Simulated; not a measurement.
# SnMnF6, r2SCAN +U: a self-consistent calculation at fixed positions

Program: an electronic-structure code (development build), plane waves with its own PAW datasets. The cell is strained, with displaced atoms. It was generated, and needn't be a real material.

## Input

Lengths are in Å, energies in eV and positions fractional. Keys for the starting density, mixing and convergence are left out.

```yaml
crystal:
  lattice:
    - [2.779384, 4.619103, -0.034615]
    - [-2.802574, 4.632492, -0.02162]
    - [-0.003588, -3.112143, 4.776707]
  atoms:
    - { symbol: Sn, position: [0.026329, 0.978181, 0.020051] }
    - { symbol: Mn, position: [0.479238, 0.553718, 0.504936], spin: 2.25 }
    - { symbol: F, position: [0.420428, 0.815373, 0.202282] }
    - { symbol: F, position: [0.998161, 0.443849, 0.262244] }
    - { symbol: F, position: [0.750928, 0.069061, 0.240906] }
    - { symbol: F, position: [0.570326, 0.224658, 0.766192] }
    - { symbol: F, position: [0.947597, 0.566075, 0.72869] }
    - { symbol: F, position: [0.223103, 0.962811, 0.741936] }
kpoints:
  mp_grid: { grid: [4, 4, 4], shift: [0.5, 0.5, 0.0] }
magnetization:
  spin_polarized: true
scf:
  occupations: { method: gaussian, width: 0.0234 }
hamiltonian:
  pseudopotentials: { kind: paw }
  xc: r2scan
  hubbard:
    projectors: atomic
    sites: [{ species: Mn, l: d, u_eff: 2.72 }]
    double_counting: amf
basis:
  ecutwfc: 500
```

## Result

- Free energy: -14802.7358 eV per cell, -1850.3420 eV per atom (its zero depends on the PAW datasets)
- Energy extrapolated to zero smearing: -14802.7358 eV per cell
- Valence electrons: 71
- k-points at the start of the run: 32
- Spin: collinear
- Total spin moment of the cell: about 1.0 μB

Electrons near each atom are the smooth valence density's integral over a sphere (radii in Å: Sn 1.40, Mn 1.40, F 0.96). The spheres may overlap, only waves up to 11 Å⁻¹ are summed, and the values aren't ionic charges. The spin moments are the program's own, from other spheres that don't overlap.

| Atom | Electrons | Spin moment, μB |
|---|---|---|
| Sn 1 | 12.21 | 0.00 |
| Mn 2 | 13.39 | 0.87 |
| F 3 | 6.76 | 0.01 |
| F 4 | 6.65 | 0.01 |
| F 5 | 6.67 | 0.00 |
| F 6 | 6.63 | 0.01 |
| F 7 | 6.67 | 0.01 |
| F 8 | 6.67 | 0.01 |

Eigenvalues of the Hubbard occupation matrices (spin up; spin down):

- Mn 2 3d: 0.03 0.06 1.00 1.00 1.00; 0.03 0.06 0.08 1.00 1.00

Long-wave Fourier components of the smooth valence density, as its integral over the cell times exp(-iG·r), in electrons:

| h k l | d, Å | Re | Im |
|---|---|---|---|
| 0 0 1 | 4.758 | -0.66 | -0.61 |
| 0 1 0 | 4.538 | 2.45 | 4.00 |
| 1 0 0 | 4.509 | 0.25 | -1.27 |
| 1 1 -1 | 4.416 | 3.24 | 1.86 |
| 1 0 -1 | 3.984 | 12.5 | 1.13 |
| 0 1 -1 | 3.981 | 19.4 | 0.39 |
| 1 1 0 | 3.860 | 16.0 | -4.55 |
| 0 1 1 | 2.858 | 21.1 | -3.63 |
| 1 0 1 | 2.843 | 18.4 | -1.21 |
| 1 1 -2 | 2.842 | 24.7 | 1.00 |
| 1 -1 0 | 2.791 | -2.63 | -1.20 |
| 1 2 -1 | 2.705 | 4.31 | -3.26 |
| 2 1 -1 | 2.693 | 4.36 | 0.99 |
| 1 0 -2 | 2.461 | -3.25 | -3.84 |

This state isn't known to be the ground state.
